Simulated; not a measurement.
# PdCs2I6, a composed functional: a self-consistent calculation at fixed positions

Program: an electronic-structure code (development build), plane waves with its own PAW datasets. The cell matches entry 4300058 of the Crystallography Open Database, at 0.981 times its volume per atom.

## Input

Lengths are in Å, energies in eV and positions fractional. Keys for the starting density, mixing and convergence are left out.

```yaml
crystal:
  lattice:
    - [-4.46471027, 4.46471027, 4.59039979]
    - [4.46471027, -4.46471027, 4.59039979]
    - [4.46471027, 4.46471027, -4.59039979]
  atoms:
    - { symbol: Pd, position: [0.0, 0.0, 0.0] }
    - { symbol: Cs, position: [0.75, 0.25, 0.5] }
    - { symbol: Cs, position: [0.25, 0.75, 0.5] }
    - { symbol: I, position: [0.79379, 0.79379, 0.58758] }
    - { symbol: I, position: [0.79379, 0.20621, 0.0] }
    - { symbol: I, position: [0.20621, 0.20621, 0.41242] }
    - { symbol: I, position: [0.20621, 0.79379, 0.0] }
    - { symbol: I, position: [0.65006, 0.65006, 0.0] }
    - { symbol: I, position: [0.34994, 0.34994, 0.0] }
kpoints:
  mp_grid: { grid: [3, 3, 3], shift: [0.0, 0.0, 0.0] }
magnetization:
  spin_polarized: false
scf:
  occupations: { method: fermi_dirac, width: 0.0415 }
  lower_state_search: "off"
hamiltonian:
  pseudopotentials: { kind: paw }
  xc:
    exchange: { pbe: { weight: 1.0, kappa: 0.865, mu: 0.2324 } }
    correlation: pbe
basis:
  ecutwfc: 420
```

## Result

- Free energy: -63515.6986 eV per cell, -7057.2998 eV per atom (its zero depends on the PAW datasets)
- Energy extrapolated to zero smearing: -63515.6986 eV per cell
- Valence electrons: 138
- k-points at the start of the run: 6
- Spin: not polarised

Electrons near each atom are the smooth valence density's integral over a sphere (radii in Å: Pd 1.40, Cs 1.40, I 1.40). The spheres may overlap, only waves up to 11 Å⁻¹ are summed, and the values aren't ionic charges.

| Atom | Electrons |
|---|---|
| Pd 1 | 17.33 |
| Cs 2 | 6.70 |
| Cs 3 | 6.70 |
| I 4 | 15.13 |
| I 5 | 15.13 |
| I 6 | 15.13 |
| I 7 | 15.13 |
| I 8 | 15.03 |
| I 9 | 15.03 |

Long-wave Fourier components of the smooth valence density, as its integral over the cell times exp(-iG·r), in electrons:

| h k l | d, Å | Re | Im |
|---|---|---|---|
| 0 1 0 | 6.401 | 14.9 | 0.00 |
| 0 1 -1 | 6.401 | 14.9 | 0.00 |
| 1 0 0 | 6.401 | 14.9 | 0.00 |
| 1 0 -1 | 6.401 | 14.9 | 0.00 |
| 0 0 1 | 6.314 | 36.7 | 0.00 |
| 1 -1 0 | 6.314 | 36.7 | 0.00 |
| 1 1 -1 | 4.590 | 48.9 | 0.00 |
| 1 -1 1 | 4.465 | 6.08 | 0.00 |
| 1 -1 -1 | 4.465 | 6.08 | 0.00 |
| 0 2 -1 | 3.713 | 17.9 | 0.00 |
| 1 1 0 | 3.713 | 17.9 | 0.00 |
| 1 1 -2 | 3.713 | 17.9 | 0.00 |
| 2 0 -1 | 3.713 | 17.9 | 0.00 |
| 0 1 1 | 3.662 | -11.5 | 0.00 |

This state isn't known to be the ground state.
